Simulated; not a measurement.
# BiRb2NaF6, r2SCAN: a self-consistent calculation at fixed positions

Program: an electronic-structure code (development build), plane waves with its own PAW datasets. The cell is strained, with displaced atoms. It was generated, and needn't be a real material.

## Input

Lengths are in Å, energies in eV and positions fractional. Keys for the starting density, mixing and convergence are left out.

```yaml
crystal:
  lattice:
    - [0.078775, 4.457622, 4.788288]
    - [4.590143, 0.074406, 4.792657]
    - [4.618171, 4.490019, 0.046378]
  atoms:
    - { symbol: Bi, position: [0.995954, 0.991682, 0.033329] }
    - { symbol: Rb, position: [0.236891, 0.257252, 0.224933] }
    - { symbol: Rb, position: [0.759306, 0.78604, 0.671394] }
    - { symbol: Na, position: [0.530149, 0.488918, 0.496422] }
    - { symbol: F, position: [0.801466, 0.239046, 0.246109] }
    - { symbol: F, position: [0.22562, 0.754711, 0.263919] }
    - { symbol: F, position: [0.25335, 0.793305, 0.769781] }
    - { symbol: F, position: [0.763308, 0.22209, 0.756095] }
    - { symbol: F, position: [0.280876, 0.254633, 0.730798] }
    - { symbol: F, position: [0.737127, 0.79739, 0.252446] }
kpoints:
  mp_grid: { grid: [4, 4, 4], shift: [0.0, 0.0, 0.0] }
magnetization:
  spin_polarized: false
scf:
  occupations: { method: methfessel_paxton, width: 0.1533 }
  lower_state_search: "off"
hamiltonian:
  pseudopotentials: { kind: paw }
  xc: r2scan
basis:
  ecutwfc: 500
```

## Result

- Free energy: -25324.0364 eV per cell, -2532.4036 eV per atom (its zero depends on the PAW datasets)
- Energy extrapolated to zero smearing: -25324.0364 eV per cell
- Valence electrons: 84
- k-points at the start of the run: 36
- Spin: not polarised

Electrons near each atom are the smooth valence density's integral over a sphere (radii in Å: Bi 1.40, Rb 1.40, Na 1.40, F 0.96). The spheres may overlap, only waves up to 11 Å⁻¹ are summed, and the values aren't ionic charges.

| Atom | Electrons |
|---|---|
| Bi 1 | 12.85 |
| Rb 2 | 7.44 |
| Rb 3 | 7.46 |
| Na 4 | 8.35 |
| F 5 | 6.76 |
| F 6 | 6.77 |
| F 7 | 6.74 |
| F 8 | 6.72 |
| F 9 | 6.69 |
| F 10 | 6.73 |

Long-wave Fourier components of the smooth valence density, as its integral over the cell times exp(-iG·r), in electrons:

| h k l | d, Å | Re | Im |
|---|---|---|---|
| 1 1 1 | 5.371 | 5.64 | -1.32 |
| 0 0 1 | 5.301 | 1.01 | -3.14 |
| 0 1 0 | 5.251 | 10.2 | -0.71 |
| 1 0 0 | 5.246 | 6.39 | 1.56 |
| 1 1 0 | 4.767 | 19.0 | 2.21 |
| 0 1 1 | 4.564 | 19.2 | -2.66 |
| 1 0 1 | 4.436 | 19.1 | -9.67 |
| 1 2 1 | 3.314 | 15.2 | 9.49 |
| 1 0 -1 | 3.279 | 12.5 | 1.50 |
| 2 1 1 | 3.262 | 11.4 | -4.76 |
| 0 1 -1 | 3.233 | 11.7 | -1.15 |
| 1 1 2 | 3.219 | 11.7 | 4.26 |
| 1 -1 0 | 3.144 | 12.6 | 1.74 |
| 2 2 1 | 2.866 | 2.78 | 0.69 |

This state isn't known to be the ground state.
